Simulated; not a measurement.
# Mg2CuRu, r2SCAN0: a self-consistent calculation at fixed positions

Program: an electronic-structure code (development build), plane waves with its own PAW datasets. The cell is a known structure type with other elements put in, then strained and with its atoms displaced. It was generated, and needn't be a real material.

## Input

Lengths are in Å, energies in eV and positions fractional. Keys for the starting density, mixing and convergence are left out.

```yaml
crystal:
  lattice:
    - [-0.020766, 3.326299, 3.289351]
    - [3.453756, 0.007727, 3.260857]
    - [3.516326, 3.360376, -0.054843]
  atoms:
    - { symbol: Mg, position: [0.255534, 0.231275, 0.241114] }
    - { symbol: Mg, position: [0.760082, 0.728147, 0.756016] }
    - { symbol: Cu, position: [0.492874, 0.494195, 0.511512] }
    - { symbol: Ru, position: [0.999031, 0.01251, 0.958153] }
kpoints:
  mp_grid: { grid: [3, 3, 3], shift: [0, 0, 0] }
magnetization:
  spin_polarized: false
scf:
  occupations: { method: fermi_dirac }
hamiltonian:
  pseudopotentials: { kind: paw }
  xc: r2scan0
basis:
  ecutwfc: 500
```

## Result

The hybrid ran on the mesh above. Its free energy and density were then corrected to a 5×5×5 mesh, by adding the change that an r2SCAN run showed between the two meshes.

- Free energy: -16369.1290 eV per cell, -4092.2822 eV per atom (its zero depends on the PAW datasets)
- Valence electrons: 55
- k-points at the start of the run: 14
- Spin: not polarised

Electrons near each atom are the smooth valence density's integral over a sphere (radii in Å: Mg 1.40, Cu 1.40, Ru 1.40). The spheres may overlap, only waves up to 11 Å⁻¹ are summed, and the values aren't ionic charges.

| Atom | Electrons |
|---|---|
| Mg 1 | 8.88 |
| Mg 2 | 8.89 |
| Cu 3 | 18.24 |
| Ru 4 | 14.88 |

Long-wave Fourier components of the smooth valence density, as its integral over the cell times exp(-iG·r), in electrons:

| h k l | d, Å | Re | Im |
|---|---|---|---|
| 0 0 1 | 3.956 | -3.91 | 4.33 |
| 1 0 0 | 3.903 | -4.06 | -0.66 |
| 1 1 1 | 3.872 | -5.37 | 2.04 |
| 0 1 0 | 3.862 | -4.53 | -1.56 |
| 0 1 1 | 3.494 | 11.4 | -0.60 |
| 1 0 1 | 3.339 | 10.7 | 3.05 |
| 1 1 0 | 3.302 | 10.9 | -0.70 |
| 1 0 -1 | 2.430 | 33.2 | -1.17 |
| 1 1 2 | 2.429 | 32.6 | 3.75 |
| 1 -1 0 | 2.400 | 33.0 | -1.49 |
| 1 2 1 | 2.371 | 32.5 | 4.10 |
| 0 1 -1 | 2.357 | 32.2 | 0.41 |
| 2 1 1 | 2.339 | 32.4 | 2.59 |
| 0 1 2 | 2.110 | -7.13 | 3.87 |

This state isn't known to be the ground state.
